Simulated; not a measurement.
# CoGa15P16, PBE +U: a self-consistent calculation at fixed positions

Program: an electronic-structure code (development build), plane waves with its own PAW datasets. The cell is a crystal's, with a point defect. It was generated, and needn't be a real material.

## Input

Lengths are in Å, energies in eV and positions fractional. Keys for the starting density, mixing and convergence are left out.

```yaml
crystal:
  lattice:
    - [-5.5065265, 5.5065265, 5.5065265]
    - [5.5065265, -5.5065265, 5.5065265]
    - [5.5065265, 5.5065265, -5.5065265]
  atoms:
    - { symbol: Co, position: [0.0, 0.0, 0.0], spin: 4.0 }
    - { symbol: Ga, position: [0.0, 0.25, 0.75] }
    - { symbol: Ga, position: [0.0, 0.5, 0.5] }
    - { symbol: Ga, position: [0.0, 0.75, 0.25] }
    - { symbol: Ga, position: [0.25, 0.0, 0.75] }
    - { symbol: Ga, position: [0.25, 0.25, 0.5] }
    - { symbol: Ga, position: [0.25, 0.5, 0.25] }
    - { symbol: Ga, position: [0.25, 0.75, 0.0] }
    - { symbol: Ga, position: [0.5, 0.0, 0.5] }
    - { symbol: Ga, position: [0.5, 0.25, 0.25] }
    - { symbol: Ga, position: [0.5, 0.5, 0.0] }
    - { symbol: Ga, position: [0.5, 0.75, 0.75] }
    - { symbol: Ga, position: [0.75, 0.0, 0.25] }
    - { symbol: Ga, position: [0.75, 0.25, 0.0] }
    - { symbol: Ga, position: [0.75, 0.5, 0.75] }
    - { symbol: Ga, position: [0.75, 0.75, 0.5] }
    - { symbol: P, position: [0.25, 0.25, 0.25] }
    - { symbol: P, position: [0.25, 0.5, 0.0] }
    - { symbol: P, position: [0.25, 0.75, 0.75] }
    - { symbol: P, position: [0.25, 0.0, 0.5] }
    - { symbol: P, position: [0.5, 0.25, 0.0] }
    - { symbol: P, position: [0.5, 0.5, 0.75] }
    - { symbol: P, position: [0.5, 0.75, 0.5] }
    - { symbol: P, position: [0.5, 0.0, 0.25] }
    - { symbol: P, position: [0.75, 0.25, 0.75] }
    - { symbol: P, position: [0.75, 0.5, 0.5] }
    - { symbol: P, position: [0.75, 0.75, 0.25] }
    - { symbol: P, position: [0.75, 0.0, 0.0] }
    - { symbol: P, position: [0.0, 0.25, 0.5] }
    - { symbol: P, position: [0.0, 0.5, 0.25] }
    - { symbol: P, position: [0.0, 0.75, 0.0] }
    - { symbol: P, position: [0.0, 0.0, 0.75] }
kpoints:
  mp_grid: { grid: [3, 3, 3], shift: [0.0, 0.0, 0.0] }
magnetization:
  spin_polarized: true
scf:
  occupations: { method: fermi_dirac }
hamiltonian:
  pseudopotentials: { kind: paw }
  xc: pbe
  hubbard:
    projectors: all-electron-ortho-atomic
    sites: [{ species: Co, l: d, u_eff: 2.25 }]
basis:
  ecutwfc: 420
```

## Result

- Free energy: -73973.2127 eV per cell, -2311.6629 eV per atom (its zero depends on the PAW datasets)
- Energy extrapolated to zero smearing: -73973.1442 eV per cell
- Valence electrons: 292
- k-points at the start of the run: 4
- Spin: collinear

Electrons near each atom are the smooth valence density's integral over a sphere (radii in Å: Co 1.39, Ga 1.40, P 1.39). The spheres may overlap, only waves up to 11 Å⁻¹ are summed, and the values aren't ionic charges. The spin moments are the program's own, from other spheres that don't overlap.

| Atom | Electrons | Spin moment, μB |
|---|---|---|
| Co 1 | 16.43 | 2.12 |
| Ga 2 | 12.24 | 0.00 |
| Ga 3 | 12.24 | 0.00 |
| Ga 4 | 12.24 | 0.00 |
| Ga 5 | 12.24 | 0.00 |
| Ga 6 | 12.24 | 0.00 |
| Ga 7 | 12.24 | 0.00 |
| Ga 8 | 12.24 | 0.00 |
| Ga 9 | 12.24 | 0.00 |
| Ga 10 | 12.24 | 0.00 |
| Ga 11 | 12.24 | 0.00 |
| Ga 12 | 12.24 | 0.00 |
| Ga 13 | 12.24 | 0.00 |
| Ga 14 | 12.24 | 0.00 |
| Ga 15 | 12.24 | 0.00 |
| Ga 16 | 12.24 | 0.00 |
| P 17 | 4.59 | -0.01 |
| P 18 | 4.61 | 0.00 |
| P 19 | 4.61 | 0.00 |
| P 20 | 4.61 | 0.00 |
| P 21 | 4.61 | 0.00 |
| P 22 | 4.61 | 0.00 |
| P 23 | 4.61 | 0.00 |
| P 24 | 4.61 | 0.00 |
| P 25 | 4.61 | 0.00 |
| P 26 | 4.61 | 0.00 |
| P 27 | 4.61 | 0.00 |
| P 28 | 4.59 | -0.01 |
| P 29 | 4.61 | 0.00 |
| P 30 | 4.61 | 0.00 |
| P 31 | 4.59 | -0.01 |
| P 32 | 4.59 | -0.01 |

Eigenvalues of the Hubbard occupation matrices (spin up; spin down):

- Co 1 3d: 0.97 0.97 0.97 0.98 0.98; 0.25 0.25 0.25 0.97 0.97

Long-wave Fourier components of the smooth valence density, as its integral over the cell times exp(-iG·r), in electrons:

| h k l | d, Å | Re | Im |
|---|---|---|---|
| 0 0 1 | 7.787 | 4.02 | 0.00 |
| 0 1 0 | 7.787 | 4.02 | 0.00 |
| 0 1 -1 | 7.787 | 4.02 | 0.00 |
| 1 0 0 | 7.787 | 4.02 | 0.00 |
| 1 0 -1 | 7.787 | 4.02 | 0.00 |
| 1 -1 0 | 7.787 | 4.02 | 0.00 |
| 1 1 -1 | 5.506 | 3.92 | 0.00 |
| 1 -1 1 | 5.506 | 3.92 | 0.00 |
| 1 -1 -1 | 5.506 | 3.92 | 0.00 |
| 0 1 1 | 4.496 | 3.85 | 0.03 |
| 0 1 -2 | 4.496 | 3.85 | 0.03 |
| 0 2 -1 | 4.496 | 3.85 | -0.03 |
| 1 0 1 | 4.496 | 3.85 | 0.03 |
| 1 0 -2 | 4.496 | 3.85 | 0.03 |

This state isn't known to be the ground state.
